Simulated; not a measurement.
# Ir2Sn8Li2Ge, PBE: a self-consistent calculation at fixed positions

Program: an electronic-structure code (development build), plane waves with its own PAW datasets. The cell is a crystal's, with a point defect. It was generated, and needn't be a real material.

## Input

Lengths are in Å, energies in eV and positions fractional. Keys for the starting density, mixing and convergence are left out.

```yaml
crystal:
  lattice:
    - [0.132686, 6.821444, 0.139075]
    - [6.602091, 0.132686, -0.075489]
    - [3.432297, 3.357484, -5.521433]
  atoms:
    - { symbol: Ir, position: [0.271766, 0.245206, 0.517331] }
    - { symbol: Ir, position: [0.758913, 0.762614, 0.51708] }
    - { symbol: Sn, position: [0.662825, 0.522498, 0.267547] }
    - { symbol: Sn, position: [0.542723, 0.018234, 0.250998] }
    - { symbol: Sn, position: [0.97911, 0.206028, 0.291166] }
    - { symbol: Sn, position: [0.225627, 0.73661, 0.235173] }
    - { symbol: Sn, position: [0.798267, 0.29753, 0.716487] }
    - { symbol: Sn, position: [0.994503, 0.847654, 0.66242] }
    - { symbol: Sn, position: [0.494841, 0.967564, 0.733436] }
    - { symbol: Sn, position: [0.307104, 0.477372, 0.74122] }
    - { symbol: Li, position: [0.008697, 0.013933, 0.986588] }
    - { symbol: Li, position: [0.494947, 0.501662, 0.988589] }
    - { symbol: Ge, position: [0.663818, 0.916382, 0.990878] }
kpoints:
  mp_grid: { grid: [3, 3, 3], shift: [0.5, 0.5, 0.5] }
magnetization:
  spin_polarized: false
scf:
  occupations: { method: fermi_dirac }
  lower_state_search: "off"
hamiltonian:
  pseudopotentials: { kind: paw }
  xc: pbe
basis:
  ecutwfc: 420
```

## Result

- Free energy: -76762.4339 eV per cell, -5904.8026 eV per atom (its zero depends on the PAW datasets)
- Energy extrapolated to zero smearing: -76762.3498 eV per cell
- Valence electrons: 166
- k-points at the start of the run: 14
- Spin: not polarised

Electrons near each atom are the smooth valence density's integral over a sphere (radii in Å: Ir 1.40, Sn 1.40, Li 1.40, Ge 1.40). The spheres may overlap, only waves up to 11 Å⁻¹ are summed, and the values aren't ionic charges.

| Atom | Electrons |
|---|---|
| Ir 1 | 16.03 |
| Ir 2 | 16.17 |
| Sn 3 | 12.50 |
| Sn 4 | 12.67 |
| Sn 5 | 12.41 |
| Sn 6 | 12.37 |
| Sn 7 | 12.60 |
| Sn 8 | 12.55 |
| Sn 9 | 12.55 |
| Sn 10 | 12.25 |
| Li 11 | 3.00 |
| Li 12 | 2.97 |
| Ge 13 | 14.26 |

Long-wave Fourier components of the smooth valence density, as its integral over the cell times exp(-iG·r), in electrons:

| h k l | d, Å | Re | Im |
|---|---|---|---|
| 1 0 0 | 5.919 | -12.2 | 13.9 |
| 0 1 1 | 5.732 | 8.80 | 7.85 |
| 1 0 1 | 5.699 | -10.2 | 7.33 |
| 0 1 0 | 5.611 | 17.6 | 5.78 |
| 0 0 1 | 5.548 | -25.1 | 2.71 |
| 1 1 1 | 4.838 | -6.90 | -4.23 |
| 1 -1 0 | 4.646 | 8.49 | 16.0 |
| 1 1 0 | 3.669 | -15.1 | 5.78 |
| 1 -1 -1 | 3.646 | -20.1 | 9.01 |
| 1 1 2 | 3.624 | -25.6 | 11.6 |
| 1 -1 1 | 3.484 | -22.0 | 18.9 |
| 2 0 1 | 3.406 | -10.3 | -18.5 |
| 1 0 -1 | 3.310 | -11.9 | 3.96 |
| 0 2 1 | 3.298 | 3.70 | 6.86 |

This state isn't known to be the ground state.
